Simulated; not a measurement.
# Th2S2O2, PBE: a self-consistent calculation at fixed positions

Program: an electronic-structure code (development build), plane waves with its own PAW datasets. The cell is strained, with displaced atoms. It was generated, and needn't be a real material.

## Input

Lengths are in Å, energies in eV and positions fractional. Keys for the starting density, mixing and convergence are left out.

```yaml
crystal:
  lattice:
    - [3.941985, -0.00545, 0.001102]
    - [-0.00545, 4.021225, 0.005969]
    - [0.001879, 0.010175, 6.774497]
  atoms:
    - { symbol: Th, position: [0.269976, 0.242415, 0.19342] }
    - { symbol: Th, position: [0.698278, 0.777577, 0.805779] }
    - { symbol: S, position: [0.274793, 0.269025, 0.620421] }
    - { symbol: S, position: [0.758006, 0.71367, 0.383005] }
    - { symbol: O, position: [0.773136, 0.255355, 0.007739] }
    - { symbol: O, position: [0.20515, 0.741378, 0.004243] }
kpoints:
  mp_grid: { grid: [5, 5, 3], shift: [0.0, 0.5, 0.0] }
magnetization:
  spin_polarized: false
scf:
  occupations: { method: fermi_dirac }
  lower_state_search: "off"
hamiltonian:
  pseudopotentials: { kind: paw }
  xc: pbe
basis:
  ecutwfc: 420
```

## Result

- Free energy: -29418.8530 eV per cell, -4903.1422 eV per atom (its zero depends on the PAW datasets)
- Energy extrapolated to zero smearing: -29418.8529 eV per cell
- Valence electrons: 48
- k-points at the start of the run: 38
- Spin: not polarised

Electrons near each atom are the smooth valence density's integral over a sphere (radii in Å: Th 1.40, S 1.32, O 0.95). The spheres may overlap, only waves up to 11 Å⁻¹ are summed, and the values aren't ionic charges.

| Atom | Electrons |
|---|---|
| Th 1 | 8.58 |
| Th 2 | 8.55 |
| S 3 | 5.41 |
| S 4 | 5.39 |
| O 5 | 5.76 |
| O 6 | 5.75 |

Long-wave Fourier components of the smooth valence density, as its integral over the cell times exp(-iG·r), in electrons:

| h k l | d, Å | Re | Im |
|---|---|---|---|
| 0 0 1 | 6.774 | 10.2 | -0.35 |
| 0 1 0 | 4.021 | -0.45 | -0.16 |
| 1 0 0 | 3.942 | -0.89 | -0.07 |
| 0 1 1 | 3.462 | -4.07 | 0.78 |
| 0 1 -1 | 3.453 | 5.62 | -0.90 |
| 1 0 1 | 3.408 | -2.69 | -1.48 |
| 1 0 -1 | 3.406 | 5.83 | 1.39 |
| 0 0 2 | 3.387 | 2.82 | -0.78 |
| 1 -1 0 | 2.819 | 2.46 | -0.22 |
| 1 1 0 | 2.811 | -2.95 | 0.64 |
| 1 -1 -1 | 2.604 | -7.09 | 0.19 |
| 1 -1 1 | 2.601 | -11.1 | 0.42 |
| 1 1 1 | 2.599 | 8.78 | 0.13 |
| 0 1 2 | 2.595 | -8.52 | 0.15 |

This state isn't known to be the ground state.
